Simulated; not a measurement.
# Tl2Au6Rb4, PBE: a self-consistent calculation at fixed positions

Program: an electronic-structure code (development build), plane waves with its own PAW datasets. The cell matches entry 4302645 of the Crystallography Open Database, at 1.028 times its volume per atom.

## Input

Lengths are in Å, energies in eV and positions fractional. Keys for the starting density, mixing and convergence are left out.

```yaml
crystal:
  lattice:
    - [5.712104, 0.0, 0.0]
    - [0.0, 6.80394, 0.0]
    - [0.0, 0.0, 9.128405]
  atoms:
    - { symbol: Tl, position: [0.25, 0.5, 0.57444] }
    - { symbol: Tl, position: [0.75, 0.5, 0.42556] }
    - { symbol: Au, position: [0.25, 0.20949, 0.78478] }
    - { symbol: Au, position: [0.25, 0.79051, 0.78478] }
    - { symbol: Au, position: [0.75, 0.79051, 0.21522] }
    - { symbol: Au, position: [0.75, 0.20949, 0.21522] }
    - { symbol: Au, position: [0.0, 0.0, 0.0] }
    - { symbol: Au, position: [0.5, 0.0, 0.0] }
    - { symbol: Rb, position: [0.25, 0.0, 0.3741] }
    - { symbol: Rb, position: [0.75, 0.0, 0.6259] }
    - { symbol: Rb, position: [0.25, 0.5, 0.1328] }
    - { symbol: Rb, position: [0.75, 0.5, 0.8672] }
kpoints:
  mp_grid: { grid: [3, 3, 2], shift: [0.5, 0.5, 0.5] }
magnetization:
  spin_polarized: false
scf:
  occupations: { method: fermi_dirac, width: 0.0377 }
  lower_state_search: "off"
hamiltonian:
  pseudopotentials: { kind: paw }
  xc: pbe
basis:
  ecutwfc: 420
```

## Result

- Free energy: -114856.9827 eV per cell, -9571.4152 eV per atom (its zero depends on the PAW datasets)
- Energy extrapolated to zero smearing: -114856.9827 eV per cell
- Valence electrons: 176
- k-points at the start of the run: 4
- Spin: not polarised

Electrons near each atom are the smooth valence density's integral over a sphere (radii in Å: Tl 1.40, Au 1.40, Rb 1.40). The spheres may overlap, only waves up to 11 Å⁻¹ are summed, and the values aren't ionic charges.

| Atom | Electrons |
|---|---|
| Tl 1 | 11.33 |
| Tl 2 | 11.33 |
| Au 3 | 17.83 |
| Au 4 | 17.83 |
| Au 5 | 17.83 |
| Au 6 | 17.83 |
| Au 7 | 17.82 |
| Au 8 | 17.82 |
| Rb 9 | 7.46 |
| Rb 10 | 7.46 |
| Rb 11 | 7.46 |
| Rb 12 | 7.46 |

Long-wave Fourier components of the smooth valence density, as its integral over the cell times exp(-iG·r), in electrons:

| h k l | d, Å | Re | Im |
|---|---|---|---|
| 0 0 1 | 9.128 | 29.6 | 0.00 |
| 0 1 0 | 6.804 | 29.0 | 0.00 |
| 0 1 1 | 5.455 | 36.3 | 0.00 |
| 0 1 -1 | 5.455 | 36.3 | 0.00 |
| 1 0 1 | 4.842 | 51.8 | 0.00 |
| 1 0 -1 | 4.842 | -51.8 | 0.00 |
| 0 0 2 | 4.564 | -14.8 | 0.00 |
| 1 1 1 | 3.945 | 6.31 | 0.00 |
| 1 1 -1 | 3.945 | -6.31 | 0.00 |
| 1 -1 1 | 3.945 | 6.31 | 0.00 |
| 1 -1 -1 | 3.945 | -6.31 | 0.00 |
| 0 1 2 | 3.790 | 5.90 | 0.00 |
| 0 1 -2 | 3.790 | 5.90 | 0.00 |
| 1 0 2 | 3.566 | 9.42 | 0.00 |

This state isn't known to be the ground state.
